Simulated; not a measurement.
# Se2Na2Cu2, r2SCAN: a self-consistent calculation at fixed positions

Program: an electronic-structure code (development build), plane waves with its own PAW datasets. The cell matches entry 7221370 of the Crystallography Open Database, at 1.026 times its volume per atom.

## Input

Lengths are in Å, energies in eV and positions fractional. Keys for the starting density, mixing and convergence are left out.

```yaml
crystal:
  lattice:
    - [4.134571, 0.0, 0.0]
    - [0.0, 4.134571, 0.0]
    - [0.0, 0.0, 6.877506]
  atoms:
    - { symbol: Se, position: [0.25, 0.25, 0.723] }
    - { symbol: Se, position: [0.75, 0.75, 0.277] }
    - { symbol: Na, position: [0.25, 0.25, 0.151] }
    - { symbol: Na, position: [0.75, 0.75, 0.849] }
    - { symbol: Cu, position: [0.75, 0.25, 0.5], spin: 1.0 }
    - { symbol: Cu, position: [0.25, 0.75, 0.5], spin: 1.0 }
kpoints:
  mp_grid: { grid: [4, 4, 3], shift: [0.0, 0.0, 0.0] }
magnetization:
  spin_polarized: true
scf:
  occupations: { method: fermi_dirac }
hamiltonian:
  pseudopotentials: { kind: paw }
  xc: r2scan
basis:
  ecutwfc: 500
```

## Result

- Free energy: -27200.1608 eV per cell, -4533.3601 eV per atom (its zero depends on the PAW datasets)
- Energy extrapolated to zero smearing: -27200.1570 eV per cell
- Valence electrons: 88
- k-points at the start of the run: 12
- Spin: collinear, with every site's spin moment under 0.01 μB

Electrons near each atom are the smooth valence density's integral over a sphere (radii in Å: Se 1.40, Na 1.40, Cu 1.40). The spheres may overlap, only waves up to 11 Å⁻¹ are summed, and the values aren't ionic charges.

| Atom | Electrons |
|---|---|
| Se 1 | 15.21 |
| Se 2 | 15.21 |
| Na 3 | 8.31 |
| Na 4 | 8.31 |
| Cu 5 | 18.46 |
| Cu 6 | 18.46 |

Long-wave Fourier components of the smooth valence density, as its integral over the cell times exp(-iG·r), in electrons:

| h k l | d, Å | Re | Im |
|---|---|---|---|
| 0 0 1 | 6.878 | -31.2 | 0.00 |
| 0 1 1 | 3.543 | 12.3 | 0.00 |
| 0 1 -1 | 3.543 | -12.3 | 0.00 |
| 1 0 1 | 3.543 | 12.3 | 0.00 |
| 1 0 -1 | 3.543 | -12.3 | 0.00 |
| 0 0 2 | 3.439 | 3.85 | 0.00 |
| 1 1 0 | 2.924 | -5.74 | 0.00 |
| 1 -1 0 | 2.924 | 5.74 | 0.00 |
| 1 1 1 | 2.691 | -31.8 | 0.00 |
| 1 1 -1 | 2.691 | -31.8 | 0.00 |
| 1 -1 1 | 2.691 | 31.8 | 0.00 |
| 1 -1 -1 | 2.691 | 31.8 | 0.00 |
| 0 1 2 | 2.644 | -18.5 | 0.00 |
| 0 1 -2 | 2.644 | 18.5 | 0.00 |

This state isn't known to be the ground state.
